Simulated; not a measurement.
# ScB2Co3, r2SCAN: a self-consistent calculation at fixed positions

Program: an electronic-structure code (development build), plane waves with its own PAW datasets. The cell is disordered. It was generated, and needn't be a real material.

## Input

Lengths are in Å, energies in eV and positions fractional. Keys for the starting density, mixing and convergence are left out.

```yaml
crystal:
  lattice:
    - [4.220009, -0.276742, -0.401947]
    - [0.340961, 4.23476, -0.043493]
    - [0.022296, 0.357206, 3.488657]
  atoms:
    - { symbol: Sc, position: [0.76215, 0.834516, 0.77494] }
    - { symbol: B, position: [0.94136, 0.559466, 0.330411] }
    - { symbol: B, position: [0.976003, 0.316141, 0.763651] }
    - { symbol: Co, position: [0.377143, 0.681443, 0.248052] }
    - { symbol: Co, position: [0.141073, 0.138553, 0.307971] }
    - { symbol: Co, position: [0.631994, 0.232103, 0.208492] }
kpoints:
  mp_grid: { grid: [4, 4, 5], shift: [0.0, 0.0, 0.5] }
magnetization:
  spin_polarized: false
scf:
  occupations: { method: fermi_dirac }
  lower_state_search: "off"
hamiltonian:
  pseudopotentials: { kind: paw }
  xc: r2scan
basis:
  ecutwfc: 500
```

## Result

- Free energy: -17845.2190 eV per cell, -2974.2032 eV per atom (its zero depends on the PAW datasets)
- Energy extrapolated to zero smearing: -17845.1243 eV per cell
- Valence electrons: 68
- k-points at the start of the run: 42
- Spin: not polarised

Electrons near each atom are the smooth valence density's integral over a sphere (radii in Å: Sc 1.40, B 1.15, Co 1.39). The spheres may overlap, only waves up to 11 Å⁻¹ are summed, and the values aren't ionic charges.

| Atom | Electrons |
|---|---|
| Sc 1 | 10.28 |
| B 2 | 3.38 |
| B 3 | 3.08 |
| Co 4 | 17.27 |
| Co 5 | 17.73 |
| Co 6 | 17.56 |

Long-wave Fourier components of the smooth valence density, as its integral over the cell times exp(-iG·r), in electrons:

| h k l | d, Å | Re | Im |
|---|---|---|---|
| 0 1 0 | 4.229 | 6.30 | -6.39 |
| 1 0 0 | 4.228 | -6.45 | -1.49 |
| 0 0 1 | 3.476 | -0.74 | -31.9 |
| 1 1 0 | 3.028 | 10.7 | -5.15 |
| 1 -1 0 | 2.954 | 2.09 | 7.24 |
| 1 0 -1 | 2.822 | 8.95 | -3.85 |
| 0 1 1 | 2.818 | -14.4 | 0.78 |
| 0 1 -1 | 2.570 | 10.8 | 0.98 |
| 1 0 1 | 2.567 | -18.4 | 15.5 |
| 1 -1 -1 | 2.415 | -5.77 | -7.51 |
| 1 1 -1 | 2.285 | 10.3 | 24.4 |
| 1 1 1 | 2.281 | -5.41 | -12.2 |
| 1 -1 1 | 2.116 | -3.95 | 5.01 |
| 0 2 0 | 2.115 | -20.1 | -16.0 |

This state isn't known to be the ground state.
